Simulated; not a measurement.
# FeSnCu2S4, r2SCAN +U: a self-consistent calculation at fixed positions

Program: an electronic-structure code (development build), plane waves with its own PAW datasets. The cell is strained, with displaced atoms. It was generated, and needn't be a real material.

## Input

Lengths are in Å, energies in eV and positions fractional. Keys for the starting density, mixing and convergence are left out.

```yaml
crystal:
  lattice:
    - [-0.003152, 5.355955, -0.003275]
    - [5.360295, -0.003152, 0.00612]
    - [2.672561, 2.679618, -5.255751]
  atoms:
    - { symbol: Fe, position: [0.00059, 0.978131, 0.020273], spin: -4.0 }
    - { symbol: Sn, position: [0.524033, 0.526158, 0.989727] }
    - { symbol: Cu, position: [0.260851, 0.755299, 0.482666], spin: 1.0 }
    - { symbol: Cu, position: [0.733057, 0.267033, 0.481274], spin: 1.0 }
    - { symbol: S, position: [0.384738, 0.361382, 0.747955] }
    - { symbol: S, position: [0.637596, 0.108818, 0.261014] }
    - { symbol: S, position: [0.896829, 0.87399, 0.717606] }
    - { symbol: S, position: [0.117405, 0.610075, 0.278137] }
kpoints:
  mp_grid: { grid: [4, 4, 4], shift: [0.5, 0.0, 0.5] }
magnetization:
  spin_polarized: true
scf:
  occupations: { method: gaussian, width: 0.0764 }
  lower_state_search: "off"
hamiltonian:
  pseudopotentials: { kind: paw }
  xc: r2scan
  hubbard:
    projectors: all-electron-ortho-atomic
    sites: [{ species: Cu, l: d, u: 3.04, j: 0.44 }]
basis:
  ecutwfc: 500
```

## Result

- Free energy: -27412.8642 eV per cell, -3426.6080 eV per atom (its zero depends on the PAW datasets)
- Energy extrapolated to zero smearing: -27412.8642 eV per cell
- Valence electrons: 92
- k-points at the start of the run: 32
- Spin: collinear
- Total spin moment of the cell: about -4.0 μB

Electrons near each atom are the smooth valence density's integral over a sphere (radii in Å: Fe 1.40, Sn 1.40, Cu 1.40, S 1.32). The spheres may overlap, only waves up to 11 Å⁻¹ are summed, and the values aren't ionic charges. The spin moments are the program's own, from other spheres that don't overlap.

| Atom | Electrons | Spin moment, μB |
|---|---|---|
| Fe 1 | 15.43 | -3.23 |
| Sn 2 | 12.51 | 0.00 |
| Cu 3 | 19.00 | -0.06 |
| Cu 4 | 19.01 | -0.06 |
| S 5 | 5.53 | -0.06 |
| S 6 | 5.63 | -0.06 |
| S 7 | 5.60 | -0.05 |
| S 8 | 5.63 | -0.05 |

Long-wave Fourier components of the smooth valence density, as the integral over the cell of the density times exp(-iG·r), in electrons:

| h k l | d, Å | Re | Im |
|---|---|---|---|
| 0 0 1 | 5.257 | -11.3 | -4.95 |
| 0 1 0 | 4.780 | 1.93 | 3.48 |
| 1 0 1 | 4.775 | 5.58 | -0.88 |
| 0 1 1 | 4.771 | 4.09 | 0.46 |
| 1 0 0 | 4.770 | 0.66 | 1.64 |
| 1 -1 0 | 3.791 | -9.47 | -4.71 |
| 1 1 1 | 3.787 | -9.92 | -4.99 |
| 1 -1 1 | 3.079 | 49.5 | 14.4 |
| 1 1 0 | 3.074 | 48.5 | 8.50 |
| 1 1 2 | 3.071 | 48.5 | -8.60 |
| 1 -1 -1 | 3.071 | 47.7 | -12.1 |
| 0 1 -1 | 2.937 | 3.98 | 3.94 |
| 1 0 2 | 2.934 | 0.93 | -3.75 |
| 1 0 -1 | 2.931 | 4.80 | 2.85 |

This state isn't known to be the ground state.
